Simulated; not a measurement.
# BBeO6Li6, a composed functional: a self-consistent calculation at fixed positions

Program: an electronic-structure code (development build), plane waves with its own PAW datasets. The cell is a known structure type with other elements put in, at an estimated volume. It was generated, and needn't be a real material.

## Input

Lengths are in Å, energies in eV and positions fractional. Keys for the starting density, mixing and convergence are left out.

```yaml
crystal:
  lattice:
    - [3.747976, 2.163895, 2.165534]
    - [-3.747976, 2.163895, 2.165534]
    - [0.0, -4.32779, 2.165534]
  atoms:
    - { symbol: B, position: [0.0, 0.0, 0.0] }
    - { symbol: Be, position: [0.5, 0.5, 0.5] }
    - { symbol: O, position: [0.2781, 0.9103, 0.2781] }
    - { symbol: O, position: [0.2781, 0.2781, 0.9103] }
    - { symbol: O, position: [0.9103, 0.2781, 0.2781] }
    - { symbol: O, position: [0.7219, 0.0897, 0.7219] }
    - { symbol: O, position: [0.0897, 0.7219, 0.7219] }
    - { symbol: O, position: [0.7219, 0.7219, 0.0897] }
    - { symbol: Li, position: [0.6549, 0.3451, 0.0] }
    - { symbol: Li, position: [0.0, 0.6549, 0.3451] }
    - { symbol: Li, position: [0.3451, 0.0, 0.6549] }
    - { symbol: Li, position: [0.3451, 0.6549, 0.0] }
    - { symbol: Li, position: [0.0, 0.3451, 0.6549] }
    - { symbol: Li, position: [0.6549, 0.0, 0.3451] }
kpoints:
  mp_grid: { grid: [4, 4, 4], shift: [0.5, 0.5, 0.5] }
magnetization:
  spin_polarized: false
scf:
  occupations: { method: methfessel_paxton, width: 0.0816 }
  lower_state_search: "off"
hamiltonian:
  pseudopotentials: { kind: paw }
  xc: { exchange: b88, correlation: pbe }
total_charge: 1
basis:
  ecutwfc: 420
```

## Result

- Free energy: -4894.5364 eV per cell, -349.6097 eV per atom (its zero depends on the PAW datasets)
- Energy extrapolated to zero smearing: -4894.5368 eV per cell
- Valence electrons: 58
- k-points at the start of the run: 10
- Spin: not polarised

Electrons near each atom are the smooth valence density's integral over a sphere (radii in Å: B 1.15, Be 1.31, O 0.95, Li 1.40). The spheres may overlap, only waves up to 11 Å⁻¹ are summed, and the values aren't ionic charges.

| Atom | Electrons |
|---|---|
| B 1 | 2.38 |
| Be 2 | 0.78 |
| O 3 | 5.63 |
| O 4 | 5.63 |
| O 5 | 5.63 |
| O 6 | 5.63 |
| O 7 | 5.63 |
| O 8 | 5.63 |
| Li 9 | 5.73 |
| Li 10 | 5.73 |
| Li 11 | 5.73 |
| Li 12 | 5.73 |
| Li 13 | 5.73 |
| Li 14 | 5.73 |

Long-wave Fourier components of the smooth valence density, as its integral over the cell times exp(-iG·r), in electrons:

| h k l | d, Å | Re | Im |
|---|---|---|---|
| 0 1 0 | 4.592 | 5.76 | 0.00 |
| 1 0 0 | 4.592 | 5.76 | 0.00 |
| 0 0 1 | 4.592 | 5.76 | 0.00 |
| 1 -1 0 | 3.748 | -8.00 | 0.00 |
| 0 1 -1 | 3.748 | -8.00 | 0.00 |
| 1 0 -1 | 3.748 | -8.00 | 0.00 |
| 0 1 1 | 2.905 | -0.99 | 0.00 |
| 1 0 1 | 2.905 | -0.99 | 0.00 |
| 1 1 0 | 2.905 | -0.99 | 0.00 |
| 1 1 -1 | 2.904 | 11.3 | 0.00 |
| 1 -1 1 | 2.904 | 11.3 | 0.00 |
| 1 -1 -1 | 2.904 | 11.3 | 0.00 |
| 0 2 0 | 2.296 | -8.97 | 0.00 |
| 2 0 0 | 2.296 | -8.97 | 0.00 |

This state isn't known to be the ground state.
